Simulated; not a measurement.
# FeSnCu2S4, r2SCAN: a self-consistent calculation at fixed positions

Program: an electronic-structure code (development build), plane waves with its own PAW datasets. The cell is strained, with displaced atoms. It was generated, and needn't be a real material.

## Input

Lengths are in Å, energies in eV and positions fractional. Keys for the starting density, mixing and convergence are left out.

```yaml
crystal:
  lattice:
    - [-0.001631, 5.349453, 0.009837]
    - [5.353515, -0.001631, -0.016865]
    - [2.692506, 2.664249, -5.261271]
  atoms:
    - { symbol: Fe, position: [0.00153, 0.032664, 0.971449] }
    - { symbol: Sn, position: [0.54791, 0.507848, 0.995436] }
    - { symbol: Cu, position: [0.285637, 0.740521, 0.504934] }
    - { symbol: Cu, position: [0.761735, 0.24212, 0.487633] }
    - { symbol: S, position: [0.343899, 0.338784, 0.738601] }
    - { symbol: S, position: [0.637858, 0.161535, 0.26401] }
    - { symbol: S, position: [0.83656, 0.881468, 0.75412] }
    - { symbol: S, position: [0.125725, 0.612143, 0.272746] }
kpoints:
  mp_grid: { grid: [4, 4, 4], shift: [0.5, 0.0, 0.0] }
magnetization:
  spin_polarized: true
scf:
  occupations: { method: fermi_dirac, width: 0.0161 }
hamiltonian:
  pseudopotentials: { kind: paw }
  xc: r2scan
basis:
  ecutwfc: 500
```

## Result

- Free energy: -27410.8070 eV per cell, -3426.3509 eV per atom (its zero depends on the PAW datasets)
- Energy extrapolated to zero smearing: -27410.8070 eV per cell
- Valence electrons: 92
- k-points at the start of the run: 32
- Spin: collinear
- Total spin moment of the cell: about 4.0 μB

Electrons near each atom are the smooth valence density's integral over a sphere (radii in Å: Fe 1.40, Sn 1.40, Cu 1.40, S 1.32). The spheres may overlap, only waves up to 11 Å⁻¹ are summed, and the values aren't ionic charges. The spin moments are the program's own, from other spheres that don't overlap.

| Atom | Electrons | Spin moment, μB |
|---|---|---|
| Fe 1 | 15.70 | 2.96 |
| Sn 2 | 12.82 | 0.00 |
| Cu 3 | 18.68 | 0.09 |
| Cu 4 | 19.23 | 0.08 |
| S 5 | 5.72 | 0.07 |
| S 6 | 5.88 | 0.04 |
| S 7 | 5.86 | 0.04 |
| S 8 | 5.45 | 0.07 |

Long-wave Fourier components of the smooth valence density, as the integral over the cell of the density times exp(-iG·r), in electrons:

| h k l | d, Å | Re | Im |
|---|---|---|---|
| 0 0 1 | 5.258 | -10.6 | 2.04 |
| 0 1 1 | 4.783 | 1.60 | 1.90 |
| 1 0 0 | 4.775 | 0.95 | 3.67 |
| 1 0 1 | 4.761 | 7.58 | 4.74 |
| 0 1 0 | 4.759 | 2.29 | -3.89 |
| 1 -1 0 | 3.785 | -9.50 | 7.18 |
| 1 1 1 | 3.783 | -9.60 | -5.28 |
| 1 -1 -1 | 3.082 | 49.6 | -19.7 |
| 1 1 2 | 3.073 | 48.3 | -12.3 |
| 1 1 0 | 3.068 | 47.1 | 2.51 |
| 1 -1 1 | 3.062 | 47.0 | 8.02 |
| 0 1 2 | 2.941 | 5.56 | 2.93 |
| 1 0 -1 | 2.937 | 4.02 | 0.85 |
| 1 0 2 | 2.927 | -2.70 | 6.50 |

This state isn't known to be the ground state.
